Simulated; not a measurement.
# Ag4Al2, HSE06: a self-consistent calculation at fixed positions

Program: an electronic-structure code (development build), plane waves with its own PAW datasets. The cell is a known structure type with other elements put in, at an estimated volume. It was generated, and needn't be a real material.

## Input

Lengths are in Å, energies in eV and positions fractional. Keys for the starting density, mixing and convergence are left out.

```yaml
crystal:
  lattice:
    - [0.0, 3.790959, 3.790959]
    - [3.790959, 0.0, 3.790959]
    - [3.790959, 3.790959, 0.0]
  atoms:
    - { symbol: Ag, position: [0.625, 0.625, 0.625] }
    - { symbol: Ag, position: [0.125, 0.625, 0.625] }
    - { symbol: Ag, position: [0.625, 0.625, 0.125] }
    - { symbol: Ag, position: [0.625, 0.125, 0.625] }
    - { symbol: Al, position: [0.0, 0.0, 0.0] }
    - { symbol: Al, position: [0.25, 0.25, 0.25] }
kpoints:
  mp_grid: { grid: [3, 3, 3], shift: [0, 0, 0] }
magnetization:
  spin_polarized: false
scf:
  occupations: { method: methfessel_paxton, width: 0.0724 }
hamiltonian:
  pseudopotentials: { kind: paw }
  xc: hse06
basis:
  ecutwfc: 420
```

## Result

The hybrid ran on the mesh above. Its free energy and density were then corrected to a 4×4×4 mesh, by adding the change that a PBE run showed between the two meshes.

- Free energy: -31449.9940 eV per cell, -5241.6657 eV per atom (its zero depends on the PAW datasets)
- Valence electrons: 82
- k-points at the start of the run: 4
- Spin: not polarised

Electrons near each atom are the smooth valence density's integral over a sphere (radii in Å: Ag 1.40, Al 1.40). The spheres may overlap, only waves up to 11 Å⁻¹ are summed, and the values aren't ionic charges.

| Atom | Electrons |
|---|---|
| Ag 1 | 18.26 |
| Ag 2 | 18.26 |
| Ag 3 | 18.26 |
| Ag 4 | 18.26 |
| Al 5 | 1.69 |
| Al 6 | 1.69 |

Long-wave Fourier components of the smooth valence density, as its integral over the cell times exp(-iG·r), in electrons:

| h k l | d, Å | Re | Im |
|---|---|---|---|
| 0 0 1 | 4.377 | -20.6 | 20.6 |
| 0 1 0 | 4.377 | -20.6 | 20.6 |
| 1 0 0 | 4.377 | -20.6 | 20.6 |
| 1 1 1 | 4.377 | -20.6 | -20.6 |
| 0 1 -1 | 2.681 | 0.36 | 0.00 |
| 1 0 -1 | 2.681 | 0.36 | 0.00 |
| 1 1 2 | 2.681 | 0.36 | 0.00 |
| 1 2 1 | 2.681 | 0.36 | 0.00 |
| 1 -1 0 | 2.681 | 0.36 | 0.00 |
| 2 1 1 | 2.681 | 0.36 | 0.00 |
| 0 1 2 | 2.286 | 13.9 | 13.9 |
| 0 2 1 | 2.286 | 13.9 | 13.9 |
| 1 0 2 | 2.286 | 13.9 | 13.9 |
| 1 1 -1 | 2.286 | 13.9 | -13.9 |

This state isn't known to be the ground state.
